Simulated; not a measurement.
# Gd2Cu2Ga6, r2SCAN +U: a self-consistent calculation at fixed positions

Program: an electronic-structure code (development build), plane waves with its own PAW datasets. The cell matches entry 4344617 of the Crystallography Open Database, at 1.019 times its volume per atom.

## Input

Lengths are in Å, energies in eV and positions fractional. Keys for the starting density, mixing and convergence are left out.

```yaml
crystal:
  lattice:
    - [-2.07242314, 2.07242314, 5.29939578]
    - [4.14484628, -4.14484628, 10.59879156]
    - [2.07242314, 2.07242314, -5.29939578]
  atoms:
    - { symbol: Gd, position: [0.11609, 0.058045, 0.0] }
    - { symbol: Gd, position: [0.11609, 0.558045, 0.0] }
    - { symbol: Cu, position: [0.5141, 0.25705, 0.0] }
    - { symbol: Cu, position: [0.5141, 0.75705, 0.0] }
    - { symbol: Ga, position: [0.86627, 0.183135, 0.5] }
    - { symbol: Ga, position: [0.86627, 0.683135, 0.5] }
    - { symbol: Ga, position: [0.36627, 0.433135, 0.5] }
    - { symbol: Ga, position: [0.36627, 0.933135, 0.5] }
    - { symbol: Ga, position: [0.7359, 0.36795, 0.0] }
    - { symbol: Ga, position: [0.7359, 0.86795, 0.0] }
kpoints:
  mp_grid: { grid: [5, 3, 6], shift: [0.5, 0.0, 0.5] }
magnetization:
  spin_polarized: true
scf:
  occupations: { method: fermi_dirac }
hamiltonian:
  pseudopotentials: { kind: paw }
  xc: r2scan
  hubbard:
    projectors: atomic
    sites:
      - { species: Cu, l: d, u: 3.99, j: 0.84 }
      - { species: Gd, l: f, u: 3.26, j: 0.66 }
basis:
  ecutwfc: 500
```

## Result

- Free energy: -54700.7229 eV per cell, -5470.0723 eV per atom (its zero depends on the PAW datasets)
- Energy extrapolated to zero smearing: -54700.6755 eV per cell
- Valence electrons: 152
- k-points at the start of the run: 45
- Spin: collinear
- Total spin moment of the cell: about 14.4 μB

Electrons near each atom are the smooth valence density's integral over a sphere (radii in Å: Gd 1.40, Cu 1.40, Ga 1.40). The spheres may overlap, only waves up to 11 Å⁻¹ are summed, and the values aren't ionic charges. The spin moments are the program's own, from other spheres that don't overlap.

| Atom | Electrons | Spin moment, μB |
|---|---|---|
| Gd 1 | 15.62 | 7.15 |
| Gd 2 | 15.62 | 7.15 |
| Cu 3 | 18.81 | -0.01 |
| Cu 4 | 18.81 | -0.01 |
| Ga 5 | 12.26 | -0.02 |
| Ga 6 | 12.26 | -0.02 |
| Ga 7 | 12.26 | -0.02 |
| Ga 8 | 12.26 | -0.02 |
| Ga 9 | 12.48 | -0.02 |
| Ga 10 | 12.48 | -0.02 |

Long-wave Fourier components of the smooth valence density, as its integral over the cell times exp(-iG·r), in electrons:

| h k l | d, Å | Re | Im |
|---|---|---|---|
| 1 2 -1 | 5.299 | 10.1 | 5.99 |
| 0 2 0 | 3.860 | -15.4 | 6.80 |
| 0 2 -1 | 3.860 | -15.4 | 6.79 |
| 1 0 0 | 3.860 | -15.4 | 6.79 |
| 1 0 -1 | 3.860 | -15.4 | 6.80 |
| 0 0 1 | 2.931 | 31.0 | 0.00 |
| 1 -2 0 | 2.931 | 31.0 | 0.00 |
| 1 4 -2 | 2.689 | -33.0 | -24.4 |
| 1 4 -1 | 2.689 | -33.0 | -24.4 |
| 2 2 -2 | 2.689 | -33.0 | -24.4 |
| 2 2 -1 | 2.689 | -33.0 | -24.4 |
| 2 4 -2 | 2.650 | -9.22 | -15.1 |
| 0 4 -1 | 2.565 | 15.8 | -58.3 |
| 1 2 0 | 2.565 | 15.8 | -58.2 |

This state isn't known to be the ground state.
